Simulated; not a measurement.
# BiMo, r2SCAN: a self-consistent calculation at fixed positions

Program: an electronic-structure code (development build), plane waves with its own PAW datasets. The cell is a known structure type with other elements put in, at an estimated volume. It was generated, and needn't be a real material.

## Input

Lengths are in Å, energies in eV and positions fractional. Keys for the starting density, mixing and convergence are left out.

```yaml
crystal:
  lattice:
    - [0.0, 2.95089527, 2.95089527]
    - [2.95089527, 0.0, 2.95089527]
    - [2.95089527, 2.95089527, 0.0]
  atoms:
    - { symbol: Bi, position: [0.0, 0.0, 0.0] }
    - { symbol: Mo, position: [0.25, 0.25, 0.25] }
kpoints:
  mp_grid: { grid: [5, 5, 5], shift: [0.0, 0.0, 0.0] }
magnetization:
  spin_polarized: false
scf:
  occupations: { method: fermi_dirac }
  lower_state_search: "off"
hamiltonian:
  pseudopotentials: { kind: paw }
  xc: r2scan
basis:
  ecutwfc: 500
```

## Result

- Free energy: -17374.7589 eV per cell, -8687.3794 eV per atom (its zero depends on the PAW datasets)
- Energy extrapolated to zero smearing: -17374.6790 eV per cell
- Valence electrons: 29
- k-points at the start of the run: 10
- Spin: not polarised

Electrons near each atom are the smooth valence density's integral over a sphere (radii in Å: Bi 1.40, Mo 1.40). The spheres may overlap, only waves up to 11 Å⁻¹ are summed, and the values aren't ionic charges.

| Atom | Electrons |
|---|---|
| Bi 1 | 13.37 |
| Mo 2 | 12.88 |

Long-wave Fourier components of the smooth valence density, as its integral over the cell times exp(-iG·r), in electrons:

| h k l | d, Å | Re | Im |
|---|---|---|---|
| 0 0 1 | 3.407 | 8.98 | -8.70 |
| 0 1 0 | 3.407 | 8.98 | -8.70 |
| 1 0 0 | 3.407 | 8.98 | -8.70 |
| 1 1 1 | 3.407 | 8.98 | 8.70 |
| 0 1 1 | 2.951 | 0.15 | 0.00 |
| 1 0 1 | 2.951 | 0.15 | 0.00 |
| 1 1 0 | 2.951 | 0.15 | 0.00 |
| 0 1 -1 | 2.087 | 9.47 | 0.00 |
| 1 0 -1 | 2.087 | 9.47 | 0.00 |
| 1 1 2 | 2.087 | 9.47 | 0.00 |
| 1 2 1 | 2.087 | 9.47 | 0.00 |
| 1 -1 0 | 2.087 | 9.47 | 0.00 |
| 2 1 1 | 2.087 | 9.47 | 0.00 |
| 0 1 2 | 1.780 | 3.32 | 3.46 |

This state isn't known to be the ground state.
